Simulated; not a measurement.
# PtMn, r2SCAN: a self-consistent calculation at fixed positions

Program: an electronic-structure code (development build), plane waves with its own PAW datasets. The cell is disordered. It was generated, and needn't be a real material.

## Input

Lengths are in Å, energies in eV and positions fractional. Keys for the starting density, mixing and convergence are left out.

```yaml
crystal:
  lattice:
    - [2.569467, 0.269059, 0.029078]
    - [-0.914865, 3.877573, 0.01648]
    - [-0.134097, -0.300411, 3.062843]
  atoms:
    - { symbol: Pt, position: [0.705433, 0.885933, 0.495214] }
    - { symbol: Mn, position: [0.287639, 0.294903, 0.040989] }
kpoints:
  mp_grid: { grid: [7, 5, 6], shift: [0.0, 0.5, 0.5] }
magnetization:
  spin_polarized: false
scf:
  occupations: { method: gaussian, width: 0.0998 }
  lower_state_search: "off"
hamiltonian:
  pseudopotentials: { kind: paw }
  xc: r2scan
basis:
  ecutwfc: 500
```

## Result

- Free energy: -16439.2782 eV per cell, -8219.6391 eV per atom (its zero depends on the PAW datasets)
- Energy extrapolated to zero smearing: -16439.2687 eV per cell
- Valence electrons: 33
- k-points at the start of the run: 105
- Spin: not polarised

Electrons near each atom are the smooth valence density's integral over a sphere (radii in Å: Pt 1.40, Mn 1.40). The spheres may overlap, only waves up to 11 Å⁻¹ are summed, and the values aren't ionic charges.

| Atom | Electrons |
|---|---|
| Pt 1 | 17.12 |
| Mn 2 | 14.53 |

Long-wave Fourier components of the smooth valence density, as its integral over the cell times exp(-iG·r), in electrons:

| h k l | d, Å | Re | Im |
|---|---|---|---|
| 0 1 0 | 3.937 | 6.71 | -2.76 |
| 0 0 1 | 3.066 | -0.88 | -3.02 |
| 1 0 0 | 2.559 | -4.70 | -0.19 |
| 0 1 -1 | 2.528 | -7.16 | -14.9 |
| 0 1 1 | 2.323 | -10.3 | -12.8 |
| 1 -1 0 | 2.287 | 11.7 | 7.49 |
| 1 1 0 | 2.028 | -12.0 | 7.25 |
| 1 0 -1 | 2.018 | 1.75 | -13.8 |
| 0 2 0 | 1.968 | -5.35 | 9.97 |
| 1 0 1 | 1.915 | -1.58 | -11.8 |
| 1 -1 1 | 1.836 | 4.51 | -6.41 |
| 1 -1 -1 | 1.830 | 4.04 | -2.78 |
| 1 1 -1 | 1.763 | -2.16 | -1.15 |
| 0 2 -1 | 1.726 | -6.86 | -2.74 |

This state isn't known to be the ground state.
